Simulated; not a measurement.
# CePb3, a composed functional: a self-consistent calculation at fixed positions

Program: an electronic-structure code (development build), plane waves with its own PAW datasets. The cell matches entry 5910024 of the Crystallography Open Database, at 0.990 times its volume per atom.

## Input

Lengths are in Å, energies in eV and positions fractional. Keys for the starting density, mixing and convergence are left out.

```yaml
crystal:
  lattice:
    - [4.8483714, 0.0, 0.0]
    - [0.0, 4.8483714, 0.0]
    - [0.0, 0.0, 4.8483714]
  atoms:
    - { symbol: Ce, position: [0.0, 0.0, 0.0] }
    - { symbol: Pb, position: [0.0, 0.5, 0.5] }
    - { symbol: Pb, position: [0.5, 0.0, 0.5] }
    - { symbol: Pb, position: [0.5, 0.5, 0.0] }
kpoints:
  mp_grid: { grid: [4, 4, 4], shift: [0.5, 0.5, 0.5] }
magnetization:
  spin_polarized: false
scf:
  occupations: { method: fermi_dirac }
  lower_state_search: "off"
hamiltonian:
  pseudopotentials: { kind: paw }
  xc:
    exchange: { pbe: { weight: 1.0, kappa: 0.862, mu: 0.2157 } }
    correlation: pbe
basis:
  ecutwfc: 420
```

## Result

- Free energy: -42280.1084 eV per cell, -10570.0271 eV per atom (its zero depends on the PAW datasets)
- Energy extrapolated to zero smearing: -42279.9831 eV per cell
- Valence electrons: 54
- k-points at the start of the run: 4
- Spin: not polarised

Electrons near each atom are the smooth valence density's integral over a sphere (radii in Å: Ce 1.40, Pb 1.40). The spheres may overlap, only waves up to 11 Å⁻¹ are summed, and the values aren't ionic charges.

| Atom | Electrons |
|---|---|
| Ce 1 | 9.34 |
| Pb 2 | 12.07 |
| Pb 3 | 12.07 |
| Pb 4 | 12.07 |

Long-wave Fourier components of the smooth valence density, as its integral over the cell times exp(-iG·r), in electrons:

| h k l | d, Å | Re | Im |
|---|---|---|---|
| 0 0 1 | 4.848 | -2.70 | 0.00 |
| 0 1 0 | 4.848 | -2.70 | 0.00 |
| 1 0 0 | 4.848 | -2.70 | 0.00 |
| 0 1 1 | 3.428 | -2.99 | 0.00 |
| 0 1 -1 | 3.428 | -2.99 | 0.00 |
| 1 0 1 | 3.428 | -2.99 | 0.00 |
| 1 0 -1 | 3.428 | -2.99 | 0.00 |
| 1 1 0 | 3.428 | -2.99 | 0.00 |
| 1 -1 0 | 3.428 | -2.99 | 0.00 |
| 1 1 1 | 2.799 | 24.8 | 0.00 |
| 1 1 -1 | 2.799 | 24.8 | 0.00 |
| 1 -1 1 | 2.799 | 24.8 | 0.00 |
| 1 -1 -1 | 2.799 | 24.8 | 0.00 |
| 0 0 2 | 2.424 | 20.2 | 0.00 |

This state isn't known to be the ground state.
